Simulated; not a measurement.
# O5NdBaCo2, PBE: a self-consistent calculation at fixed positions

Program: an electronic-structure code (development build), plane waves with its own PAW datasets. The cell matches entry 1531212 of the Crystallography Open Database, at 1.010 times its volume per atom.

## Input

Lengths are in Å, energies in eV and positions fractional. Keys for the starting density, mixing and convergence are left out.

```yaml
crystal:
  lattice:
    - [3.975343, 0.0, 0.0]
    - [0.0, 3.944727, 0.0]
    - [0.0, 0.0, 7.560255]
  atoms:
    - { symbol: O, position: [0.0, 0.0, 0.5] }
    - { symbol: O, position: [0.5, 0.0, 0.1971] }
    - { symbol: O, position: [0.5, 0.0, 0.8029] }
    - { symbol: O, position: [0.0, 0.5, 0.1982] }
    - { symbol: O, position: [0.0, 0.5, 0.8018] }
    - { symbol: Nd, position: [0.5, 0.5, 0.0] }
    - { symbol: Ba, position: [0.5, 0.5, 0.5] }
    - { symbol: Co, position: [0.0, 0.0, 0.2456] }
    - { symbol: Co, position: [0.0, 0.0, 0.7544] }
kpoints:
  mp_grid: { grid: [5, 5, 3], shift: [0.0, 0.0, 0.0] }
magnetization:
  spin_polarized: false
scf:
  occupations: { method: fermi_dirac }
  lower_state_search: "off"
hamiltonian:
  pseudopotentials: { kind: paw }
  xc: pbe
basis:
  ecutwfc: 420
```

## Result

- Free energy: -26373.8203 eV per cell, -2930.4245 eV per atom (its zero depends on the PAW datasets)
- Energy extrapolated to zero smearing: -26373.4596 eV per cell
- Valence electrons: 88
- k-points at the start of the run: 18
- Spin: not polarised

Electrons near each atom are the smooth valence density's integral over a sphere (radii in Å: O 0.95, Nd 1.40, Ba 1.40, Co 1.39). The spheres may overlap, only waves up to 11 Å⁻¹ are summed, and the values aren't ionic charges.

| Atom | Electrons |
|---|---|
| O 1 | 5.64 |
| O 2 | 5.63 |
| O 3 | 5.63 |
| O 4 | 5.63 |
| O 5 | 5.63 |
| Nd 6 | 11.47 |
| Ba 7 | 7.38 |
| Co 8 | 17.02 |
| Co 9 | 17.02 |

Long-wave Fourier components of the smooth valence density, as the integral over the cell of the density times exp(-iG·r), in electrons:

| h k l | d, Å | Re | Im |
|---|---|---|---|
| 0 0 1 | 7.560 | 6.45 | 0.00 |
| 1 0 0 | 3.975 | 19.3 | 0.00 |
| 0 1 0 | 3.945 | 19.3 | 0.00 |
| 0 0 2 | 3.780 | -25.2 | 0.00 |
| 1 0 1 | 3.519 | -7.62 | 0.00 |
| 1 0 -1 | 3.519 | -7.62 | 0.00 |
| 0 1 1 | 3.497 | -7.47 | 0.00 |
| 0 1 -1 | 3.497 | -7.47 | 0.00 |
| 1 1 0 | 2.800 | 20.2 | 0.00 |
| 1 -1 0 | 2.800 | 20.2 | 0.00 |
| 1 0 2 | 2.739 | -28.2 | 0.00 |
| 1 0 -2 | 2.739 | -28.2 | 0.00 |
| 0 1 2 | 2.729 | -28.0 | 0.00 |
| 0 1 -2 | 2.729 | -28.0 | 0.00 |

This state isn't known to be the ground state. Spin polarisation was switched off, and a magnetic state may lie much lower.
